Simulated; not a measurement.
# Rb2F6Sb, r2SCAN: a self-consistent calculation at fixed positions

Program: an electronic-structure code (development build), plane waves with its own PAW datasets. The cell is a known structure type with other elements put in, at an estimated volume, with no exact symmetry. It was generated, and needn't be a real material.

## Input

Lengths are in Å, energies in eV and positions fractional. Keys for the starting density, mixing and convergence are left out.

```yaml
crystal:
  lattice:
    - [6.04031691, 0.08798072, -0.09254576]
    - [-2.94396545, 5.21533963, 0.07873251]
    - [-0.07616776, 0.03084758, 4.90022785]
  atoms:
    - { symbol: Rb, position: [0.321503, 0.661351, 0.693147] }
    - { symbol: Rb, position: [0.670759, 0.34544, 0.310355] }
    - { symbol: F, position: [0.136857, 0.850066, 0.212229] }
    - { symbol: F, position: [0.140503, 0.301347, 0.206807] }
    - { symbol: F, position: [0.73338, 0.859419, 0.221434] }
    - { symbol: F, position: [0.847337, 0.144434, 0.79989] }
    - { symbol: F, position: [0.29187, 0.132426, 0.767704] }
    - { symbol: F, position: [0.863614, 0.702892, 0.794124] }
    - { symbol: Sb, position: [0.986403, 0.010413, 0.008521] }
kpoints:
  mp_grid: { grid: [4, 4, 4], shift: [0.0, 0.5, 0.5] }
magnetization:
  spin_polarized: false
scf:
  occupations: { method: fermi_dirac }
  lower_state_search: "off"
hamiltonian:
  pseudopotentials: { kind: paw }
  xc: r2scan
basis:
  ecutwfc: 500
```

## Result

- Free energy: -17917.2892 eV per cell, -1990.8099 eV per atom (its zero depends on the PAW datasets)
- Energy extrapolated to zero smearing: -17917.2543 eV per cell
- Valence electrons: 75
- k-points at the start of the run: 32
- Spin: not polarised

Electrons near each atom are the smooth valence density's integral over a sphere (radii in Å: Rb 1.40, F 0.96, Sb 1.40). The spheres may overlap, only waves up to 11 Å⁻¹ are summed, and the values aren't ionic charges.

| Atom | Electrons |
|---|---|
| Rb 1 | 7.45 |
| Rb 2 | 7.45 |
| F 3 | 6.82 |
| F 4 | 6.84 |
| F 5 | 6.91 |
| F 6 | 6.92 |
| F 7 | 6.75 |
| F 8 | 6.78 |
| Sb 9 | 15.40 |

Long-wave Fourier components of the smooth valence density, as its integral over the cell times exp(-iG·r), in electrons:

| h k l | d, Å | Re | Im |
|---|---|---|---|
| 1 0 0 | 5.303 | 19.9 | 1.23 |
| 0 1 0 | 5.257 | 17.1 | -0.21 |
| 1 -1 0 | 5.170 | 16.8 | 0.33 |
| 0 0 1 | 4.898 | 15.8 | -0.54 |
| 1 0 -1 | 3.636 | 13.0 | 3.36 |
| 1 -1 -1 | 3.616 | 13.8 | 4.29 |
| 0 1 1 | 3.607 | 13.1 | -0.41 |
| 1 0 1 | 3.561 | 17.3 | -0.08 |
| 0 1 -1 | 3.561 | 14.6 | -0.68 |
| 1 -1 1 | 3.498 | 13.1 | 0.10 |
| 1 1 0 | 3.070 | 8.58 | 1.71 |
| 2 -1 0 | 3.018 | 8.10 | 3.42 |
| 1 -2 0 | 2.993 | 6.82 | 0.68 |
| 2 0 0 | 2.651 | -9.97 | 2.45 |

This state isn't known to be the ground state.
